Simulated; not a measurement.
# CsS, PBE: a self-consistent calculation at fixed positions

Program: an electronic-structure code (development build), plane waves with its own PAW datasets. The cell is a known structure type with other elements put in, then strained and with its atoms displaced. It was generated, and needn't be a real material.

## Input

Lengths are in Å, energies in eV and positions fractional. Keys for the starting density, mixing and convergence are left out.

```yaml
crystal:
  lattice:
    - [-0.00576, 3.393292, 3.27763]
    - [3.35511, -0.035766, 3.307636]
    - [3.298321, 3.366509, 0.021024]
  atoms:
    - { symbol: Cs, position: [0.966746, 0.991366, 0.018052] }
    - { symbol: S, position: [0.209565, 0.253454, 0.274141] }
kpoints:
  mp_grid: { grid: [5, 5, 5], shift: [0.0, 0.5, 0.0] }
magnetization:
  spin_polarized: false
scf:
  occupations: { method: fermi_dirac }
  lower_state_search: "off"
hamiltonian:
  pseudopotentials: { kind: paw }
  xc: pbe
basis:
  ecutwfc: 420
```

## Result

- Free energy: -6572.3669 eV per cell, -3286.1835 eV per atom (its zero depends on the PAW datasets)
- Energy extrapolated to zero smearing: -6572.3033 eV per cell
- Valence electrons: 15
- k-points at the start of the run: 63
- Spin: not polarised

Electrons near each atom are the smooth valence density's integral over a sphere (radii in Å: Cs 1.40, S 1.32). The spheres may overlap, only waves up to 11 Å⁻¹ are summed, and the values aren't ionic charges.

| Atom | Electrons |
|---|---|
| Cs 1 | 6.77 |
| S 2 | 5.22 |

Long-wave Fourier components of the smooth valence density, as its integral over the cell times exp(-iG·r), in electrons:

| h k l | d, Å | Re | Im |
|---|---|---|---|
| 0 1 0 | 3.898 | 4.46 | -3.58 |
| 1 0 0 | 3.851 | 5.33 | -2.72 |
| 1 1 1 | 3.845 | 4.12 | 4.42 |
| 0 0 1 | 3.811 | 3.82 | -4.21 |
| 1 0 1 | 3.397 | 0.56 | 0.03 |
| 0 1 1 | 3.329 | 0.57 | 0.33 |
| 1 1 0 | 3.282 | 0.47 | 0.23 |
| 1 -1 0 | 2.400 | 3.09 | 0.67 |
| 0 1 -1 | 2.363 | 2.99 | 0.46 |
| 2 1 1 | 2.357 | 2.78 | 1.01 |
| 1 1 2 | 2.356 | 2.97 | -0.05 |
| 1 2 1 | 2.355 | 2.93 | 0.39 |
| 1 0 -1 | 2.319 | 2.62 | 1.00 |
| 1 -1 1 | 2.053 | 0.86 | -0.87 |

This state isn't known to be the ground state.
